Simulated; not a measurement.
# C2ONH7, a composed functional: a self-consistent calculation at fixed positions

Program: an electronic-structure code (development build), plane waves with its own PAW datasets. The system is an isolated atom, molecule or cluster in a periodic box.

## Input

Lengths are in Å, energies in eV and positions fractional. Keys for the starting density, mixing and convergence are left out.

```yaml
crystal:
  lattice:
    - [13.412471, 0.0, 0.0]
    - [0.0, 14.555146, 0.0]
    - [0.0, 0.0, 12.654057]
  atoms:
    - { symbol: C, position: [0.452608222, 0.400247065, 0.522713462] }
    - { symbol: O, position: [0.539735171, 0.45307345, 0.532042279] }
    - { symbol: "N", position: [0.539546829, 0.509836589, 0.439249988] }
    - { symbol: C, position: [0.494864041, 0.594863548, 0.479341198] }
    - { symbol: H, position: [0.387314532, 0.444095096, 0.531049661] }
    - { symbol: H, position: [0.443214199, 0.356907775, 0.589471997] }
    - { symbol: H, position: [0.446396997, 0.357132608, 0.45660471] }
    - { symbol: H, position: [0.612685468, 0.512901577, 0.425897675] }
    - { symbol: H, position: [0.42682827, 0.590190265, 0.515079944] }
    - { symbol: H, position: [0.555442486, 0.61996405, 0.539125639] }
    - { symbol: H, position: [0.498334175, 0.643092225, 0.410528003] }
kpoints:
  mp_grid: { grid: [1, 1, 1], shift: [0, 0, 0] }
magnetization:
  spin_polarized: false
scf:
  occupations: { method: gaussian, width: 0.0418 }
hamiltonian:
  pseudopotentials: { kind: paw }
  xc:
    exchange: pbe
    correlation: pbe
    exx: { coeff: 0.491, omega: 0.198 }
basis:
  ecutwfc: 420
```

## Result

- Free energy: -1562.8881 eV per cell, -142.0807 eV per atom (its zero depends on the PAW datasets)
- Valence electrons: 26
- k-points at the start of the run: 1
- Spin: not polarised

Electrons near each atom are the smooth valence density's integral over a sphere (radii in Å: C 1.06, O 0.95, N 1.02, H 0.66). The spheres may overlap, only waves up to 11 Å⁻¹ are summed, and the values aren't ionic charges.

| Atom | Electrons |
|---|---|
| C 1 | 4.90 |
| O 2 | 5.98 |
| N 3 | 5.52 |
| C 4 | 4.68 |
| H 5 | 0.90 |
| H 6 | 0.93 |
| H 7 | 0.94 |
| H 8 | 1.02 |
| H 9 | 0.97 |
| H 10 | 0.81 |
| H 11 | 0.85 |

Long-wave Fourier components of the smooth valence density, as its integral over the cell times exp(-iG·r), in electrons:

| h k l | d, Å | Re | Im |
|---|---|---|---|
| 0 1 0 | 14.555 | -22.3 | -1.41 |
| 1 0 0 | 13.412 | -24.2 | 0.66 |
| 0 0 1 | 12.654 | -24.3 | -0.75 |
| 1 1 0 | 9.863 | 19.8 | 0.10 |
| 1 -1 0 | 9.863 | 21.7 | -2.23 |
| 0 1 1 | 9.550 | 22.3 | 2.14 |
| 0 1 -1 | 9.550 | 19.3 | 0.56 |
| 1 0 1 | 9.204 | 23.3 | 0.18 |
| 1 0 -1 | 9.204 | 22.0 | -1.29 |
| 1 1 1 | 7.779 | -20.5 | -1.07 |
| 1 1 -1 | 7.779 | -16.5 | 0.68 |
| 1 -1 1 | 7.779 | -19.4 | 1.41 |
| 1 -1 -1 | 7.779 | -21.1 | 2.71 |
| 0 2 0 | 7.278 | 13.4 | 2.39 |

This state isn't known to be the ground state.
